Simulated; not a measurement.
# Sn2S4, revPBE: a self-consistent calculation at fixed positions

Program: an electronic-structure code (development build), plane waves with its own PAW datasets. The cell is strained, with displaced atoms. It was generated, and needn't be a real material.

## Input

Lengths are in Å, energies in eV and positions fractional. Keys for the starting density, mixing and convergence are left out.

```yaml
crystal:
  lattice:
    - [5.35712, 2.970371, 0.051651]
    - [-1.863878, 3.105768, -0.012789]
    - [3.659694, -0.061843, 5.300566]
  atoms:
    - { symbol: Sn, position: [0.967468, 0.975323, 0.030242] }
    - { symbol: Sn, position: [0.532978, 0.397138, 0.968255] }
    - { symbol: S, position: [0.197879, 0.106312, 0.268751] }
    - { symbol: S, position: [0.718218, 0.523176, 0.284543] }
    - { symbol: S, position: [0.31697, 0.324448, 0.717513] }
    - { symbol: S, position: [0.820324, 0.818312, 0.722144] }
kpoints:
  mp_grid: { grid: [4, 5, 4], shift: [0.0, 0.5, 0.5] }
magnetization:
  spin_polarized: false
scf:
  occupations: { method: fermi_dirac }
  lower_state_search: "off"
hamiltonian:
  pseudopotentials: { kind: paw }
  xc: revpbe
basis:
  ecutwfc: 420
```

## Result

- Free energy: -15678.5407 eV per cell, -2613.0901 eV per atom (its zero depends on the PAW datasets)
- Energy extrapolated to zero smearing: -15678.5391 eV per cell
- Valence electrons: 52
- k-points at the start of the run: 40
- Spin: not polarised

Electrons near each atom are the smooth valence density's integral over a sphere (radii in Å: Sn 1.40, S 1.32). The spheres may overlap, only waves up to 11 Å⁻¹ are summed, and the values aren't ionic charges.

| Atom | Electrons |
|---|---|
| Sn 1 | 12.55 |
| Sn 2 | 12.38 |
| S 3 | 5.36 |
| S 4 | 5.56 |
| S 5 | 5.32 |
| S 6 | 5.48 |

Long-wave Fourier components of the smooth valence density, as its integral over the cell times exp(-iG·r), in electrons:

| h k l | d, Å | Re | Im |
|---|---|---|---|
| 1 0 1 | 5.332 | 0.20 | -0.59 |
| 0 0 1 | 5.268 | 18.9 | 0.07 |
| 1 0 0 | 5.254 | 0.65 | 4.55 |
| 0 1 -1 | 3.431 | 2.42 | -1.19 |
| 0 1 0 | 3.416 | 0.93 | -5.49 |
| 1 -1 1 | 3.164 | 9.15 | -3.23 |
| 1 1 0 | 3.070 | 10.9 | 5.28 |
| 1 0 2 | 3.069 | -1.07 | -2.95 |
| 2 0 1 | 3.061 | 10.8 | 0.79 |
| 1 0 -1 | 3.024 | 0.02 | 6.54 |
| 1 -1 2 | 2.730 | 8.17 | -3.49 |
| 1 -1 0 | 2.695 | 19.0 | -8.31 |
| 2 0 2 | 2.666 | 22.3 | -1.07 |
| 1 1 1 | 2.656 | 6.31 | 3.59 |

This state isn't known to be the ground state.
